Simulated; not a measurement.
# Mo2Rb2O4, revPBE: a self-consistent calculation at fixed positions

Program: an electronic-structure code (development build), plane waves with its own PAW datasets. The cell is a known structure type with other elements put in, then strained and with its atoms displaced. It was generated, and needn't be a real material.

## Input

Lengths are in Å, energies in eV and positions fractional. Keys for the starting density, mixing and convergence are left out.

```yaml
crystal:
  lattice:
    - [-0.004843, 5.020338, -0.000737]
    - [5.02227, -0.004843, 0.001366]
    - [2.507137, 2.508598, -5.793909]
  atoms:
    - { symbol: Mo, position: [0.493953, 0.499059, 0.996339] }
    - { symbol: Mo, position: [0.229223, 0.756628, 0.487044] }
    - { symbol: Rb, position: [0.00818, 0.015244, 0.993212] }
    - { symbol: Rb, position: [0.77511, 0.229901, 0.509931] }
    - { symbol: O, position: [0.22944, 0.222182, 0.540966] }
    - { symbol: O, position: [0.978352, 0.476653, 0.05343] }
    - { symbol: O, position: [0.510424, 0.040056, 0.963161] }
    - { symbol: O, position: [0.777303, 0.763907, 0.441168] }
kpoints:
  mp_grid: { grid: [4, 4, 3], shift: [0.0, 0.0, 0.0] }
magnetization:
  spin_polarized: false
scf:
  occupations: { method: fermi_dirac }
  lower_state_search: "off"
hamiltonian:
  pseudopotentials: { kind: paw }
  xc: revpbe
basis:
  ecutwfc: 420
```

## Result

- Free energy: -18728.6938 eV per cell, -2341.0867 eV per atom (its zero depends on the PAW datasets)
- Energy extrapolated to zero smearing: -18728.4638 eV per cell
- Valence electrons: 70
- k-points at the start of the run: 26
- Spin: not polarised

Electrons near each atom are the smooth valence density's integral over a sphere (radii in Å: Mo 1.40, Rb 1.40, O 0.95). The spheres may overlap, only waves up to 11 Å⁻¹ are summed, and the values aren't ionic charges.

| Atom | Electrons |
|---|---|
| Mo 1 | 11.87 |
| Mo 2 | 11.87 |
| Rb 3 | 7.68 |
| Rb 4 | 7.69 |
| O 5 | 5.45 |
| O 6 | 5.43 |
| O 7 | 5.45 |
| O 8 | 5.44 |

Long-wave Fourier components of the smooth valence density, as its integral over the cell times exp(-iG·r), in electrons:

| h k l | d, Å | Re | Im |
|---|---|---|---|
| 0 0 1 | 5.794 | 0.14 | -1.10 |
| 0 1 0 | 4.609 | -1.55 | 1.31 |
| 0 1 1 | 4.607 | -2.00 | -3.58 |
| 1 0 1 | 4.607 | -5.85 | 1.35 |
| 1 0 0 | 4.606 | -0.08 | -3.69 |
| 1 -1 0 | 3.554 | 0.40 | -1.13 |
| 1 1 1 | 3.547 | 0.10 | 0.51 |
| 0 1 -1 | 3.063 | -9.08 | -8.02 |
| 1 0 2 | 3.062 | -4.28 | -8.13 |
| 0 1 2 | 3.061 | -8.00 | 5.36 |
| 1 0 -1 | 3.061 | -8.48 | 6.52 |
| 1 -1 1 | 3.030 | 6.45 | 1.09 |
| 1 -1 -1 | 3.029 | 6.55 | -0.34 |
| 1 1 0 | 3.026 | 6.57 | 0.30 |

This state isn't known to be the ground state.
